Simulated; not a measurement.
# InBi2Gd, r2SCAN: a self-consistent calculation at fixed positions

Program: an electronic-structure code (development build), plane waves with its own PAW datasets. The cell is a known structure type with other elements put in, then strained and with its atoms displaced. It was generated, and needn't be a real material.

## Input

Lengths are in Å, energies in eV and positions fractional. Keys for the starting density, mixing and convergence are left out.

```yaml
crystal:
  lattice:
    - [-0.039569, 3.740799, 3.700501]
    - [3.849149, -0.099953, 3.760886]
    - [3.732893, 3.684927, 0.016303]
  atoms:
    - { symbol: In, position: [0.505166, 0.500121, 0.48899] }
    - { symbol: Bi, position: [0.240241, 0.250923, 0.260892] }
    - { symbol: Bi, position: [0.737223, 0.753391, 0.752867] }
    - { symbol: Gd, position: [0.998713, 0.016041, 0.994377] }
kpoints:
  mp_grid: { grid: [4, 4, 4], shift: [0.0, 0.0, 0.5] }
magnetization:
  spin_polarized: false
scf:
  occupations: { method: cold, width: 0.0155 }
hamiltonian:
  pseudopotentials: { kind: paw }
  xc: r2scan
basis:
  ecutwfc: 500
```

## Result

- Free energy: -39773.1077 eV per cell, -9943.2769 eV per atom (its zero depends on the PAW datasets)
- Energy extrapolated to zero smearing: -39773.1076 eV per cell
- Valence electrons: 61
- k-points at the start of the run: 32
- Spin: not polarised

Electrons near each atom are the smooth valence density's integral over a sphere (radii in Å: In 1.40, Bi 1.40, Gd 1.40). The spheres may overlap, only waves up to 11 Å⁻¹ are summed, and the values aren't ionic charges.

| Atom | Electrons |
|---|---|
| In 1 | 11.42 |
| Bi 2 | 12.97 |
| Bi 3 | 12.97 |
| Gd 4 | 15.90 |

Long-wave Fourier components of the smooth valence density, as its integral over the cell times exp(-iG·r), in electrons:

| h k l | d, Å | Re | Im |
|---|---|---|---|
| 0 1 0 | 4.453 | 3.85 | -1.38 |
| 1 0 0 | 4.358 | 3.51 | 0.40 |
| 1 1 1 | 4.300 | 4.26 | -1.12 |
| 0 0 1 | 4.275 | 3.13 | -0.15 |
| 0 1 1 | 3.808 | 1.78 | 0.92 |
| 1 0 1 | 3.760 | 1.81 | 0.33 |
| 1 1 0 | 3.722 | 1.80 | -2.57 |
| 1 -1 0 | 2.732 | 30.7 | 2.03 |
| 1 2 1 | 2.689 | 30.1 | -1.27 |
| 0 1 -1 | 2.660 | 29.7 | -1.35 |
| 1 0 -1 | 2.635 | 29.4 | 0.60 |
| 2 1 1 | 2.631 | 29.4 | 0.70 |
| 1 1 2 | 2.622 | 29.3 | 0.10 |
| 0 2 1 | 2.331 | 2.40 | -1.74 |

This state isn't known to be the ground state.
